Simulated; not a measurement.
# Cu4Tm3Ge4, a composed functional: a self-consistent calculation at fixed positions

Program: an electronic-structure code (development build), plane waves with its own PAW datasets. The cell is strained, with displaced atoms. It was generated, and needn't be a real material.

## Input

Lengths are in Å, energies in eV and positions fractional. Keys for the starting density, mixing and convergence are left out.

```yaml
crystal:
  lattice:
    - [-0.052615, -0.099266, 4.419109]
    - [0.049179, -6.594676, 0.158361]
    - [7.005956, 3.295774, -2.376117]
  atoms:
    - { symbol: Cu, position: [0.334688, 0.099516, 0.675863] }
    - { symbol: Cu, position: [0.650883, 0.876118, 0.323059] }
    - { symbol: Cu, position: [0.33471, 0.555446, 0.677421] }
    - { symbol: Cu, position: [0.654411, 0.48164, 0.334828] }
    - { symbol: Tm, position: [0.077615, 0.121436, 0.25746] }
    - { symbol: Tm, position: [0.863811, 0.869115, 0.736197] }
    - { symbol: Ge, position: [0.47876, 0.787698, 0.999737] }
    - { symbol: Ge, position: [0.494462, 0.169158, 0.004565] }
    - { symbol: Ge, position: [0.206926, 0.736434, 0.460855] }
    - { symbol: Ge, position: [0.797918, 0.282578, 0.557969] }
    - { symbol: Tm, position: [0.025499, 0.495272, 0.980704] }
kpoints:
  mp_grid: { grid: [4, 3, 3], shift: [0.5, 0.0, 0.5] }
magnetization:
  spin_polarized: false
scf:
  occupations: { method: methfessel_paxton, width: 0.2182 }
  lower_state_search: "off"
hamiltonian:
  pseudopotentials: { kind: paw }
  xc:
    exchange: { pbe: { weight: 1.0, kappa: 1.276, mu: 0.1934 } }
    correlation: lda
basis:
  ecutwfc: 420
```

## Result

- Free energy: -82778.5176 eV per cell, -7525.3198 eV per atom (its zero depends on the PAW datasets)
- Energy extrapolated to zero smearing: -82778.5098 eV per cell
- Valence electrons: 201
- k-points at the start of the run: 18
- Spin: not polarised

Electrons near each atom are the smooth valence density's integral over a sphere (radii in Å: Cu 1.40, Tm 1.40, Ge 1.40). The spheres may overlap, only waves up to 11 Å⁻¹ are summed, and the values aren't ionic charges.

| Atom | Electrons |
|---|---|
| Cu 1 | 18.72 |
| Cu 2 | 18.68 |
| Cu 3 | 18.63 |
| Cu 4 | 18.56 |
| Tm 5 | 20.94 |
| Tm 6 | 21.00 |
| Ge 7 | 13.35 |
| Ge 8 | 13.21 |
| Ge 9 | 13.13 |
| Ge 10 | 13.03 |
| Tm 11 | 20.88 |

Long-wave Fourier components of the smooth valence density, as the integral over the cell of the density times exp(-iG·r), in electrons:

| h k l | d, Å | Re | Im |
|---|---|---|---|
| 0 0 1 | 7.002 | -13.7 | 4.21 |
| 0 1 0 | 5.998 | 6.50 | 7.76 |
| 0 1 -1 | 5.926 | 3.25 | -0.64 |
| 1 0 -1 | 4.241 | -16.5 | -5.84 |
| 1 0 0 | 4.180 | -5.18 | -1.05 |
| 0 1 1 | 3.837 | -11.7 | -4.92 |
| 0 1 -2 | 3.781 | -14.4 | 5.71 |
| 1 1 -1 | 3.749 | 2.47 | 10.1 |
| 1 -1 0 | 3.591 | 1.12 | 9.53 |
| 0 0 2 | 3.501 | -14.8 | 1.34 |
| 1 1 -2 | 3.322 | -15.4 | 6.85 |
| 0 2 -1 | 3.294 | 2.76 | -4.70 |
| 1 1 0 | 3.288 | -7.95 | -5.23 |
| 1 0 -2 | 3.248 | 20.7 | -9.03 |

This state isn't known to be the ground state. Spin polarisation was switched off, and a magnetic state may lie much lower.
